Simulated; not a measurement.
# Ta6Au2, PBE: a self-consistent calculation at fixed positions

Program: an electronic-structure code (development build), plane waves with its own PAW datasets. The cell is disordered. It was generated, and needn't be a real material.

## Input

Lengths are in Å, energies in eV and positions fractional. Keys for the starting density, mixing and convergence are left out.

```yaml
crystal:
  lattice:
    - [4.768611, -2.100327, -0.995654]
    - [1.278425, 5.949747, -1.338378]
    - [0.177881, 0.292094, 4.642412]
  atoms:
    - { symbol: Ta, position: [0.139944, 0.508504, 0.453728] }
    - { symbol: Ta, position: [0.484841, 0.068345, 0.841131] }
    - { symbol: Ta, position: [0.64356, 0.284729, 0.414762] }
    - { symbol: Ta, position: [0.831969, 0.566878, 0.947639] }
    - { symbol: Ta, position: [0.365021, 0.674861, 0.027217] }
    - { symbol: Ta, position: [0.11145, 0.959131, 0.325824] }
    - { symbol: Au, position: [0.737076, 0.713565, 0.466355] }
    - { symbol: Au, position: [0.073774, 0.233661, 0.966136] }
kpoints:
  mp_grid: { grid: [4, 3, 4], shift: [0.5, 0.0, 0.0] }
magnetization:
  spin_polarized: false
scf:
  occupations: { method: fermi_dirac }
  lower_state_search: "off"
hamiltonian:
  pseudopotentials: { kind: paw }
  xc: pbe
basis:
  ecutwfc: 420
```

## Result

- Free energy: -85886.1535 eV per cell, -10735.7692 eV per atom (its zero depends on the PAW datasets)
- Energy extrapolated to zero smearing: -85886.0333 eV per cell
- Valence electrons: 116
- k-points at the start of the run: 24
- Spin: not polarised

Electrons near each atom are the smooth valence density's integral over a sphere (radii in Å: Ta 1.40, Au 1.40). The spheres may overlap, only waves up to 11 Å⁻¹ are summed, and the values aren't ionic charges.

| Atom | Electrons |
|---|---|
| Ta 1 | 11.52 |
| Ta 2 | 11.28 |
| Ta 3 | 11.37 |
| Ta 4 | 11.67 |
| Ta 5 | 11.60 |
| Ta 6 | 11.34 |
| Au 7 | 18.41 |
| Au 8 | 18.23 |

Long-wave Fourier components of the smooth valence density, as its integral over the cell times exp(-iG·r), in electrons:

| h k l | d, Å | Re | Im |
|---|---|---|---|
| 0 1 0 | 6.058 | -9.74 | 1.98 |
| 1 0 0 | 5.131 | 9.11 | 2.55 |
| 0 0 1 | 4.507 | 1.92 | -6.46 |
| 1 -1 0 | 4.328 | 3.60 | -2.77 |
| 0 1 -1 | 3.972 | -3.37 | -14.3 |
| 1 0 -1 | 3.793 | 5.45 | -9.95 |
| 1 1 0 | 3.602 | -14.1 | -14.3 |
| 0 1 1 | 3.342 | 9.36 | -10.3 |
| 1 1 -1 | 3.236 | -0.66 | -4.01 |
| 1 -1 -1 | 3.195 | -2.75 | 18.2 |
| 1 0 1 | 3.087 | 2.37 | -19.3 |
| 1 -1 1 | 3.054 | -7.62 | 6.12 |
| 0 2 0 | 3.029 | -10.8 | -17.6 |
| 1 -2 0 | 2.848 | 0.02 | -16.0 |

This state isn't known to be the ground state.
